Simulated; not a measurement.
# Ti2Si4, PBE: a self-consistent calculation at fixed positions

Program: an electronic-structure code (development build), plane waves with its own PAW datasets. The cell matches entry 1009012 of the Crystallography Open Database, at 0.962 times its volume per atom.

## Input

Lengths are in Å, energies in eV and positions fractional. Keys for the starting density, mixing and convergence are left out.

```yaml
crystal:
  lattice:
    - [2.18527838, 2.35850167, 8.96023357]
    - [-2.18527838, 2.35850167, 0.0]
    - [2.18527838, 2.35850167, 0.0]
  atoms:
    - { symbol: Ti, position: [0.0, 0.0, 0.0], spin: 1, spin_axis: [0.46206, 0.76812, -0.44328] }
    - { symbol: Ti, position: [0.5, 0.5, 0.0], spin: 1, spin_axis: [0.53389, 0.27517, -0.79952] }
    - { symbol: Si, position: [0.322, 0.0, 0.678] }
    - { symbol: Si, position: [0.822, 0.5, 0.678] }
    - { symbol: Si, position: [0.178, 0.5, 0.322] }
    - { symbol: Si, position: [0.678, 0.0, 0.322] }
kpoints:
  mp_grid: { grid: [2, 6, 6], shift: [0.0, 0.0, 0.0] }
magnetization:
  noncollinear: true
  spin_orbit: false
scf:
  occupations: { method: fermi_dirac, width: 0.0491 }
hamiltonian:
  pseudopotentials: { kind: paw }
  xc: pbe
basis:
  ecutwfc: 420
```

## Result

- Free energy: -7544.4066 eV per cell, -1257.4011 eV per atom (its zero depends on the PAW datasets)
- Energy extrapolated to zero smearing: -7544.3910 eV per cell
- Valence electrons: 40
- k-points at the start of the run: 40
- Spin: spinor wavefunctions, with every site's spin moment under 0.01 μB

Electrons near each atom are the smooth valence density's integral over a sphere (radii in Å: Ti 1.40, Si 1.40). The spheres may overlap, only waves up to 11 Å⁻¹ are summed, and the values aren't ionic charges.

| Atom | Electrons |
|---|---|
| Ti 1 | 10.93 |
| Ti 2 | 10.93 |
| Si 3 | 3.42 |
| Si 4 | 3.42 |
| Si 5 | 3.42 |
| Si 6 | 3.42 |

Long-wave Fourier components of the smooth valence density, as its integral over the cell times exp(-iG·r), in electrons:

| h k l | d, Å | Re | Im |
|---|---|---|---|
| 2 0 0 | 4.480 | 13.1 | 0.00 |
| 0 0 1 | 3.018 | 12.8 | 0.00 |
| 1 1 0 | 3.018 | 12.8 | 0.00 |
| 1 -1 0 | 3.018 | 12.8 | 0.00 |
| 2 0 1 | 3.018 | 12.8 | 0.00 |
| 1 1 1 | 2.358 | 13.0 | 0.00 |
| 4 0 0 | 2.240 | 10.7 | 0.00 |
| 3 1 0 | 2.185 | 11.3 | 0.00 |
| 3 -1 0 | 2.185 | 11.3 | 0.00 |
| 4 0 1 | 2.185 | 11.3 | 0.00 |
| 2 0 -1 | 2.185 | 11.3 | 0.00 |
| 1 -1 1 | 2.185 | 11.2 | 0.00 |
| 1 -1 -1 | 2.087 | 9.76 | 0.00 |
| 3 1 1 | 2.087 | 9.76 | 0.00 |

This state isn't known to be the ground state.
